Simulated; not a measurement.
# Cr2S2, a composed functional: a self-consistent calculation at fixed positions

Program: an electronic-structure code (development build), plane waves with its own PAW datasets. The cell is strained, with displaced atoms. It was generated, and needn't be a real material.

## Input

Lengths are in Å, energies in eV and positions fractional. Keys for the starting density, mixing and convergence are left out.

```yaml
crystal:
  lattice:
    - [3.401211, -0.067854, 0.032756]
    - [-1.759369, 3.031662, -0.025119]
    - [0.054662, -0.016844, 5.624999]
  atoms:
    - { symbol: Cr, position: [0.990612, 0.961236, 0.993158], spin: 3.0 }
    - { symbol: Cr, position: [0.047923, 0.008981, 0.470517], spin: -3.0 }
    - { symbol: S, position: [0.349228, 0.647095, 0.267205] }
    - { symbol: S, position: [0.680358, 0.287598, 0.722248] }
kpoints:
  mp_grid: { grid: [4, 4, 2], shift: [0, 0, 0] }
magnetization:
  spin_polarized: true
scf:
  occupations: { method: fermi_dirac }
hamiltonian:
  pseudopotentials: { kind: paw }
  xc: { exchange: pbe, correlation: pbe, exx: { coeff: 0.162 } }
basis:
  ecutwfc: 420
```

## Result

The hybrid ran on the mesh above. Its free energy and density were then corrected to a 6×6×3 mesh, by adding the change that a PBE run showed between the two meshes.

- Free energy: -8561.5065 eV per cell, -2140.3766 eV per atom (its zero depends on the PAW datasets)
- Valence electrons: 40
- k-points at the start of the run: 20
- Spin: collinear
- Total spin moment of the cell: about 1.8 μB

Electrons near each atom are the smooth valence density's integral over a sphere (radii in Å: Cr 1.40, S 1.32). The spheres may overlap, only waves up to 11 Å⁻¹ are summed, and the values aren't ionic charges. The spin moments are the program's own, from other spheres that don't overlap.

| Atom | Electrons | Spin moment, μB |
|---|---|---|
| Cr 1 | 13.36 | 3.46 |
| Cr 2 | 13.80 | -2.13 |
| S 3 | 5.76 | 0.00 |
| S 4 | 5.62 | -0.01 |

Long-wave Fourier components of the smooth valence density, as the integral over the cell of the density times exp(-iG·r), in electrons:

| h k l | d, Å | Re | Im |
|---|---|---|---|
| 0 0 1 | 5.624 | -1.15 | -1.77 |
| 1 -1 0 | 3.008 | 15.6 | -3.12 |
| 0 1 0 | 2.996 | 16.3 | 1.28 |
| 1 0 0 | 2.908 | 15.5 | -1.96 |
| 0 0 2 | 2.812 | 12.8 | 3.76 |
| 1 -1 1 | 2.674 | 3.67 | -1.75 |
| 0 1 -1 | 2.650 | -3.24 | 3.25 |
| 0 1 1 | 2.638 | 3.61 | 2.27 |
| 1 -1 -1 | 2.631 | -2.20 | 2.63 |
| 1 0 1 | 2.597 | -2.97 | 2.03 |
| 1 0 -1 | 2.568 | 4.61 | 3.66 |
| 1 -1 2 | 2.075 | 14.3 | 0.05 |
| 0 1 -2 | 2.056 | 14.2 | -1.57 |
| 0 1 2 | 2.045 | 13.2 | 4.37 |

This state isn't known to be the ground state. The atoms' spin moments are those before the correction to the finer mesh. A hybrid can settle in a wrong state on a partly filled d or f shell, so these values are doubtful.
